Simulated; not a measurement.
# Au4Pt4Ge4, a composed functional: a self-consistent calculation at fixed positions

Program: an electronic-structure code (development build), plane waves with its own PAW datasets. The cell is a known structure type with other elements put in, then strained and with its atoms displaced. It was generated, and needn't be a real material.

## Input

Lengths are in Å, energies in eV and positions fractional. Keys for the starting density, mixing and convergence are left out.

```yaml
crystal:
  lattice:
    - [6.573004, 0.119823, 0.070487]
    - [0.07134, 3.781263, -0.022816]
    - [0.080877, -0.04397, 7.810672]
  atoms:
    - { symbol: Au, position: [0.033415, 0.189103, 0.170055] }
    - { symbol: Au, position: [0.496878, 0.776873, 0.694124] }
    - { symbol: Au, position: [0.513645, 0.263704, 0.320666] }
    - { symbol: Au, position: [0.974669, 0.70289, 0.799652] }
    - { symbol: Pt, position: [0.16004, 0.344858, 0.561206] }
    - { symbol: Pt, position: [0.363525, 0.72855, 0.05616] }
    - { symbol: Pt, position: [0.651884, 0.273723, 0.957028] }
    - { symbol: Pt, position: [0.877104, 0.760206, 0.440172] }
    - { symbol: Ge, position: [0.766772, 0.279563, 0.623443] }
    - { symbol: Ge, position: [0.711247, 0.726417, 0.151102] }
    - { symbol: Ge, position: [0.271952, 0.215533, 0.867567] }
    - { symbol: Ge, position: [0.288985, 0.734994, 0.373522] }
kpoints:
  mp_grid: { grid: [3, 5, 3], shift: [0.5, 0.0, 0.5] }
magnetization:
  spin_polarized: false
scf:
  occupations: { method: fermi_dirac }
  lower_state_search: "off"
hamiltonian:
  pseudopotentials: { kind: paw }
  xc: { exchange: { b88: 0.51, slater: 0.49 }, correlation: pbe }
basis:
  ecutwfc: 420
```

## Result

- Free energy: -118368.2041 eV per cell, -9864.0170 eV per atom (its zero depends on the PAW datasets)
- Energy extrapolated to zero smearing: -118368.1197 eV per cell
- Valence electrons: 204
- k-points at the start of the run: 23
- Spin: not polarised

Electrons near each atom are the smooth valence density's integral over a sphere (radii in Å: Au 1.40, Pt 1.40, Ge 1.40). The spheres may overlap, only waves up to 11 Å⁻¹ are summed, and the values aren't ionic charges.

| Atom | Electrons |
|---|---|
| Au 1 | 17.75 |
| Au 2 | 17.91 |
| Au 3 | 18.11 |
| Au 4 | 17.92 |
| Pt 5 | 17.26 |
| Pt 6 | 17.28 |
| Pt 7 | 17.17 |
| Pt 8 | 17.14 |
| Ge 9 | 13.31 |
| Ge 10 | 13.49 |
| Ge 11 | 13.31 |
| Ge 12 | 13.60 |

Long-wave Fourier components of the smooth valence density, as its integral over the cell times exp(-iG·r), in electrons:

| h k l | d, Å | Re | Im |
|---|---|---|---|
| 0 0 1 | 7.809 | -1.06 | -0.36 |
| 1 0 0 | 6.569 | -6.70 | -1.07 |
| 1 0 1 | 5.080 | -12.7 | 5.14 |
| 1 0 -1 | 4.974 | -11.1 | -4.59 |
| 0 0 2 | 3.905 | -2.65 | -3.28 |
| 0 1 0 | 3.779 | -10.2 | 2.77 |
| 0 1 -1 | 3.418 | 6.23 | 1.42 |
| 1 0 2 | 3.388 | 12.3 | -6.77 |
| 0 1 1 | 3.385 | 5.54 | -9.13 |
| 1 1 0 | 3.330 | -1.92 | -2.07 |
| 1 0 -2 | 3.325 | -10.8 | 2.28 |
| 2 0 0 | 3.284 | 0.69 | 3.71 |
| 1 -1 0 | 3.224 | 0.07 | 1.30 |
| 1 1 1 | 3.063 | 8.21 | -24.6 |

This state isn't known to be the ground state.
